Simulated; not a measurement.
# CoN6C6H3, a composed functional +U: a self-consistent calculation at fixed positions

Program: an electronic-structure code (development build), plane waves with its own PAW datasets. The cell is strained, with displaced atoms. It was generated, and needn't be a real material.

## Input

Lengths are in Å, energies in eV and positions fractional. Keys for the starting density, mixing and convergence are left out.

```yaml
crystal:
  lattice:
    - [6.422973, 0.023107, 0.047552]
    - [-3.191475, 5.510028, -0.056244]
    - [0.042412, -0.033438, 5.834646]
  atoms:
    - { symbol: Co, position: [0.005656, 0.00083, 0.004041] }
    - { symbol: "N", position: [0.376982, 0.004613, 0.324205] }
    - { symbol: "N", position: [0.997469, 0.377235, 0.322006] }
    - { symbol: "N", position: [0.628182, 0.630734, 0.320498] }
    - { symbol: "N", position: [0.001759, 0.622759, 0.678804] }
    - { symbol: "N", position: [0.627331, 0.000675, 0.683364] }
    - { symbol: "N", position: [0.373818, 0.37448, 0.68184] }
    - { symbol: C, position: [0.241537, 0.001801, 0.198654] }
    - { symbol: C, position: [0.998041, 0.232783, 0.196098] }
    - { symbol: C, position: [0.762083, 0.762856, 0.197851] }
    - { symbol: C, position: [0.992318, 0.757549, 0.806002] }
    - { symbol: C, position: [0.757134, 0.996362, 0.805336] }
    - { symbol: C, position: [0.234802, 0.237587, 0.80653] }
    - { symbol: H, position: [0.500532, 0.000597, 0.497216] }
    - { symbol: H, position: [0.997465, 0.501504, 0.495552] }
    - { symbol: H, position: [0.495079, 0.496897, 0.498677] }
kpoints:
  mp_grid: { grid: [3, 3, 3], shift: [0.0, 0.5, 0.0] }
magnetization:
  spin_polarized: false
scf:
  occupations: { method: fermi_dirac, width: 0.1447 }
  lower_state_search: "off"
hamiltonian:
  pseudopotentials: { kind: paw }
  xc: { exchange: { rpw86: 0.82, rpbe: 0.18 }, correlation: lyp }
  hubbard:
    projectors: all-electron-ortho-atomic
    sites: [{ species: Co, l: d, u_eff: 3.57 }]
basis:
  ecutwfc: 420
```

## Result

- Free energy: -9047.7188 eV per cell, -565.4824 eV per atom (its zero depends on the PAW datasets)
- Energy extrapolated to zero smearing: -9047.7188 eV per cell
- Valence electrons: 74
- k-points at the start of the run: 14
- Spin: not polarised

Electrons near each atom are the smooth valence density's integral over a sphere (radii in Å: Co 1.39, N 1.02, C 1.06, H 0.66). The spheres may overlap, only waves up to 11 Å⁻¹ are summed, and the values aren't ionic charges.

| Atom | Electrons |
|---|---|
| Co 1 | 18.23 |
| N 2 | 5.43 |
| N 3 | 5.38 |
| N 4 | 5.48 |
| N 5 | 5.42 |
| N 6 | 5.47 |
| N 7 | 5.41 |
| C 8 | 4.71 |
| C 9 | 4.63 |
| C 10 | 4.81 |
| C 11 | 4.69 |
| C 12 | 4.78 |
| C 13 | 4.69 |
| H 14 | 0.63 |
| H 15 | 0.69 |
| H 16 | 0.62 |

Eigenvalues of the Hubbard occupation matrices (for one spin):

- Co 1 3d: 0.48 0.50 0.94 0.94 0.95

Long-wave Fourier components of the smooth valence density, as the integral over the cell of the density times exp(-iG·r), in electrons:

| h k l | d, Å | Re | Im |
|---|---|---|---|
| 0 0 1 | 5.834 | 8.35 | -0.35 |
| 1 0 0 | 5.569 | 18.5 | -0.19 |
| 1 -1 0 | 5.534 | 18.5 | -0.35 |
| 0 1 0 | 5.521 | 18.5 | -0.07 |
| 1 -1 1 | 4.053 | 18.4 | -0.71 |
| 1 0 1 | 4.042 | 18.4 | -0.80 |
| 0 1 -1 | 4.034 | 18.4 | 0.47 |
| 1 0 -1 | 4.015 | 18.2 | -0.04 |
| 0 1 1 | 3.987 | 18.4 | -0.64 |
| 1 -1 -1 | 3.978 | 18.8 | 0.14 |
| 2 -1 0 | 3.211 | -1.60 | -0.93 |
| 1 1 0 | 3.204 | -2.10 | -0.36 |
| 1 -2 0 | 3.183 | -0.87 | -0.39 |
| 0 0 2 | 2.917 | -8.82 | -0.09 |

This state isn't known to be the ground state. Spin polarisation was switched off, and a magnetic state may lie much lower.
